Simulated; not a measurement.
# Se2I2Cu2, r2SCAN +U with spin-orbit coupling: a self-consistent calculation at fixed positions

Program: an electronic-structure code (development build), plane waves with its own PAW datasets. The cell is a known structure type with other elements put in, then strained and with its atoms displaced. It was generated, and needn't be a real material.

## Input

Lengths are in Å, energies in eV and positions fractional. Keys for the starting density, mixing and convergence are left out.

```yaml
crystal:
  lattice:
    - [4.442963, 0.013083, -0.010054]
    - [0.013083, 4.506176, -0.036996]
    - [-0.016725, -0.06154, 7.414407]
  atoms:
    - { symbol: Se, position: [0.198787, 0.206383, 0.730325] }
    - { symbol: Se, position: [0.803938, 0.777302, 0.246169] }
    - { symbol: I, position: [0.251665, 0.281848, 0.124721] }
    - { symbol: I, position: [0.781841, 0.755225, 0.841712] }
    - { symbol: Cu, position: [0.77264, 0.249389, 0.473958], spin: 1, spin_axis: [-0.00226, -0.0083, 0.99996] }
    - { symbol: Cu, position: [0.248086, 0.746987, 0.508931], spin: -1, spin_axis: [-0.00226, -0.0083, 0.99996] }
kpoints:
  mp_grid: { grid: [4, 4, 3], shift: [0.5, 0.0, 0.0] }
magnetization:
  noncollinear: true
  spin_orbit: true
scf:
  occupations: { method: fermi_dirac, width: 0.0339 }
hamiltonian:
  pseudopotentials: { kind: paw_fr }
  xc: r2scan
  hubbard:
    projectors: all-electron-ortho-atomic
    sites: [{ species: Cu, l: d, u_eff: 3.86 }]
basis:
  ecutwfc: 500
```

## Result

- Free energy: -39236.4715 eV per cell, -6539.4119 eV per atom (its zero depends on the PAW datasets)
- Energy extrapolated to zero smearing: -39236.4600 eV per cell
- Valence electrons: 104
- k-points at the start of the run: 48
- Spin: spinor wavefunctions, with every site's spin moment under 0.01 μB

Electrons near each atom are the smooth valence density's integral over a sphere (radii in Å: Se 1.40, I 1.40, Cu 1.40). The spheres may overlap, only waves up to 11 Å⁻¹ are summed, and the values aren't ionic charges.

| Atom | Electrons |
|---|---|
| Se 1 | 14.84 |
| Se 2 | 14.77 |
| I 3 | 14.95 |
| I 4 | 14.97 |
| Cu 5 | 18.10 |
| Cu 6 | 18.10 |

Eigenvalues of the Hubbard occupation matrices (spin and orbital together):

- Cu 5 3d: 0.97 0.97 0.99 0.99 0.99 0.99 0.99 0.99 1.00 1.00
- Cu 6 3d: 0.97 0.97 0.99 0.99 0.99 0.99 0.99 0.99 0.99 0.99

Long-wave Fourier components of the smooth valence density, as its integral over the cell times exp(-iG·r), in electrons:

| h k l | d, Å | Re | Im |
|---|---|---|---|
| 0 0 1 | 7.414 | -18.1 | -0.02 |
| 0 1 0 | 4.506 | 3.44 | 0.56 |
| 1 0 0 | 4.443 | 13.5 | -0.48 |
| 0 1 -1 | 3.879 | -3.77 | -3.45 |
| 0 1 1 | 3.822 | 0.49 | 2.96 |
| 1 0 -1 | 3.818 | -10.0 | -1.53 |
| 1 0 1 | 3.804 | 6.76 | 1.46 |
| 0 0 2 | 3.707 | 1.87 | -1.31 |
| 1 1 0 | 3.173 | -9.95 | 2.20 |
| 1 -1 0 | 3.154 | 13.1 | 1.17 |
| 1 1 -1 | 2.933 | -50.1 | 7.42 |
| 1 -1 1 | 2.911 | 40.1 | 0.99 |
| 1 1 1 | 2.901 | -29.2 | 2.87 |
| 1 -1 -1 | 2.894 | 38.5 | -4.64 |

This state isn't known to be the ground state.
